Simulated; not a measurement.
# O6Eu, r2SCAN: a self-consistent calculation at fixed positions

Program: an electronic-structure code (development build), plane waves with its own PAW datasets. The system is an isolated atom, molecule or cluster in a periodic box.

## Input

Lengths are in Å, energies in eV and positions fractional. Keys for the starting density, mixing and convergence are left out.

```yaml
crystal:
  lattice:
    - [15.092371, 0.0, 0.0]
    - [0.0, 15.092371, 0.0]
    - [0.0, 0.0, 15.092371]
  atoms:
    - { symbol: O, position: [0.385081123, 0.433651602, 0.563407361] }
    - { symbol: O, position: [0.614918877, 0.433651602, 0.563407361] }
    - { symbol: Eu, position: [0.5, 0.5, 0.5], spin: 7 }
    - { symbol: O, position: [0.5, 0.367303205, 0.436592639] }
    - { symbol: O, position: [0.5, 0.632696795, 0.563407361] }
    - { symbol: O, position: [0.385081123, 0.566348398, 0.436592639] }
    - { symbol: O, position: [0.614918877, 0.566348398, 0.436592639] }
kpoints:
  mp_grid: { grid: [1, 1, 1], shift: [0.0, 0.0, 0.0] }
magnetization:
  spin_polarized: true
scf:
  occupations: { method: gaussian, width: 0.1994 }
hamiltonian:
  pseudopotentials: { kind: paw }
  xc: r2scan
total_charge: 1
basis:
  ecutwfc: 500
```

## Result

- Free energy: -12161.9346 eV per cell, -1737.4192 eV per atom (its zero depends on the PAW datasets)
- Energy extrapolated to zero smearing: -12161.9305 eV per cell
- Valence electrons: 52
- k-points at the start of the run: 1 (the crystal's symmetry wasn't imposed)
- Spin: collinear
- Total spin moment of the cell: about -4.0 μB

Electrons near each atom are the smooth valence density's integral over a sphere (radii in Å: O 0.95, Eu 1.40). The spheres may overlap, only waves up to 11 Å⁻¹ are summed, and the values aren't ionic charges. The spin moments are the program's own, from other spheres that don't overlap.

| Atom | Electrons | Spin moment, μB |
|---|---|---|
| O 1 | 5.17 | -1.54 |
| O 2 | 5.16 | -1.56 |
| Eu 3 | 15.04 | 5.85 |
| O 4 | 5.14 | -1.61 |
| O 5 | 5.15 | -1.59 |
| O 6 | 5.15 | -1.58 |
| O 7 | 5.17 | -1.53 |

Long-wave Fourier components of the smooth valence density, as its integral over the cell times exp(-iG·r), in electrons:

| h k l | d, Å | Re | Im |
|---|---|---|---|
| 0 0 1 | 15.092 | -48.4 | 0.01 |
| 0 1 0 | 15.092 | -45.2 | 0.01 |
| 1 0 0 | 15.092 | -45.2 | 0.02 |
| 0 1 1 | 10.672 | 42.5 | -0.01 |
| 0 1 -1 | 10.672 | 41.9 | 0.00 |
| 1 0 1 | 10.672 | 42.2 | 0.00 |
| 1 0 -1 | 10.672 | 42.2 | -0.01 |
| 1 1 0 | 10.672 | 39.1 | -0.03 |
| 1 -1 0 | 10.672 | 39.1 | -0.02 |
| 1 1 1 | 8.714 | -36.0 | 0.00 |
| 1 1 -1 | 8.714 | -37.2 | 0.03 |
| 1 -1 1 | 8.714 | -37.2 | 0.02 |
| 1 -1 -1 | 8.714 | -36.1 | 0.01 |
| 0 0 2 | 7.546 | 38.5 | -0.01 |

This state isn't known to be the ground state.
